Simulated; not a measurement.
# ScRu3B, r2SCAN: a self-consistent calculation at fixed positions

Program: an electronic-structure code (development build), plane waves with its own PAW datasets. The cell is disordered. It was generated, and needn't be a real material.

## Input

Lengths are in Å, energies in eV and positions fractional. Keys for the starting density, mixing and convergence are left out.

```yaml
crystal:
  lattice:
    - [4.36818, 0.311223, 0.008732]
    - [-0.198576, 4.516798, -0.101791]
    - [0.060868, -0.379178, 3.905715]
  atoms:
    - { symbol: Sc, position: [0.266297, 0.362285, 0.931276] }
    - { symbol: Ru, position: [0.217377, 0.81827, 0.544191] }
    - { symbol: Ru, position: [0.711731, 0.945103, 0.873842] }
    - { symbol: Ru, position: [0.860617, 0.270409, 0.420986] }
    - { symbol: B, position: [0.762122, 0.488447, 0.963262] }
kpoints:
  mp_grid: { grid: [4, 4, 5], shift: [0.0, 0.0, 0.0] }
magnetization:
  spin_polarized: false
scf:
  occupations: { method: fermi_dirac }
  lower_state_search: "off"
hamiltonian:
  pseudopotentials: { kind: paw }
  xc: r2scan
basis:
  ecutwfc: 500
```

## Result

- Free energy: -19967.3503 eV per cell, -3993.4701 eV per atom (its zero depends on the PAW datasets)
- Energy extrapolated to zero smearing: -19967.2739 eV per cell
- Valence electrons: 62
- k-points at the start of the run: 42
- Spin: not polarised

Electrons near each atom are the smooth valence density's integral over a sphere (radii in Å: Sc 1.40, Ru 1.40, B 1.15). The spheres may overlap, only waves up to 11 Å⁻¹ are summed, and the values aren't ionic charges.

| Atom | Electrons |
|---|---|
| Sc 1 | 9.92 |
| Ru 2 | 15.06 |
| Ru 3 | 15.33 |
| Ru 4 | 15.36 |
| B 5 | 2.94 |

Long-wave Fourier components of the smooth valence density, as its integral over the cell times exp(-iG·r), in electrons:

| h k l | d, Å | Re | Im |
|---|---|---|---|
| 0 1 0 | 4.488 | 7.99 | -3.26 |
| 1 0 0 | 4.377 | 6.93 | 3.38 |
| 0 0 1 | 3.896 | -4.53 | 9.64 |
| 1 1 0 | 3.179 | 6.54 | 2.00 |
| 0 1 -1 | 3.134 | 5.97 | -8.62 |
| 1 -1 0 | 3.090 | -10.2 | 11.5 |
| 1 0 1 | 2.931 | -7.45 | 0.43 |
| 1 0 -1 | 2.890 | -10.9 | 8.67 |
| 0 1 1 | 2.782 | -8.09 | 3.71 |
| 1 1 -1 | 2.559 | -10.4 | 19.5 |
| 1 -1 1 | 2.538 | 13.4 | 12.1 |
| 1 1 1 | 2.378 | -25.4 | 8.43 |
| 1 -1 -1 | 2.319 | 18.0 | 4.05 |
| 0 2 0 | 2.244 | -5.91 | 16.1 |

This state isn't known to be the ground state.
